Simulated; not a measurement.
# Cd4As3Ba, a composed functional: a self-consistent calculation at fixed positions

Program: an electronic-structure code (development build), plane waves with its own PAW datasets. The cell is a known structure type with other elements put in, then strained and with its atoms displaced. It was generated, and needn't be a real material.

## Input

Lengths are in Å, energies in eV and positions fractional. Keys for the starting density, mixing and convergence are left out.

```yaml
crystal:
  lattice:
    - [2.361506, 3.900288, 0.084953]
    - [-2.069107, 3.731472, 0.121965]
    - [-0.196548, -2.224112, 11.766543]
  atoms:
    - { symbol: Cd, position: [0.127236, 0.106026, 0.269959] }
    - { symbol: Cd, position: [0.010907, 0.941011, 0.740407] }
    - { symbol: Cd, position: [0.315985, 0.301826, 0.915225] }
    - { symbol: Cd, position: [0.711062, 0.688907, 0.105583] }
    - { symbol: As, position: [0.269596, 0.262479, 0.691741] }
    - { symbol: As, position: [0.768516, 0.757396, 0.318282] }
    - { symbol: As, position: [0.948734, 0.05897, 0.009054] }
    - { symbol: Ba, position: [0.500396, 0.528571, 0.492349] }
kpoints:
  mp_grid: { grid: [5, 5, 2], shift: [0.5, 0.0, 0.5] }
magnetization:
  spin_polarized: false
scf:
  occupations: { method: fermi_dirac }
  lower_state_search: "off"
hamiltonian:
  pseudopotentials: { kind: paw }
  xc: { exchange: r2scan, correlation: pbesol }
basis:
  ecutwfc: 500
```

## Result

- Free energy: -53695.5979 eV per cell, -6711.9497 eV per atom (its zero depends on the PAW datasets)
- Energy extrapolated to zero smearing: -53695.5574 eV per cell
- Valence electrons: 135
- k-points at the start of the run: 25
- Spin: not polarised

Electrons near each atom are the smooth valence density's integral over a sphere (radii in Å: Cd 1.40, As 1.40, Ba 1.40). The spheres may overlap, only waves up to 11 Å⁻¹ are summed, and the values aren't ionic charges.

| Atom | Electrons |
|---|---|
| Cd 1 | 18.85 |
| Cd 2 | 18.86 |
| Cd 3 | 18.75 |
| Cd 4 | 18.85 |
| As 5 | 14.33 |
| As 6 | 14.38 |
| As 7 | 14.21 |
| Ba 8 | 7.41 |

Long-wave Fourier components of the smooth valence density, as its integral over the cell times exp(-iG·r), in electrons:

| h k l | d, Å | Re | Im |
|---|---|---|---|
| 0 0 1 | 11.821 | 22.5 | -2.88 |
| 0 0 2 | 5.910 | -20.2 | 0.93 |
| 0 0 3 | 3.940 | 30.3 | -4.33 |
| 1 0 0 | 3.937 | 22.4 | -7.60 |
| 1 0 -1 | 3.853 | -22.7 | 3.21 |
| 1 1 0 | 3.761 | -14.0 | -6.58 |
| 1 1 -1 | 3.760 | 26.0 | -11.6 |
| 0 1 0 | 3.697 | 21.2 | -7.48 |
| 1 0 1 | 3.628 | 32.2 | 4.80 |
| 0 1 -1 | 3.591 | -17.5 | -7.57 |
| 0 1 1 | 3.469 | 25.3 | -4.34 |
| 1 0 -2 | 3.439 | -34.4 | 13.2 |
| 1 1 1 | 3.431 | -33.9 | 15.1 |
| 1 1 -2 | 3.428 | 19.4 | 9.46 |

This state isn't known to be the ground state.
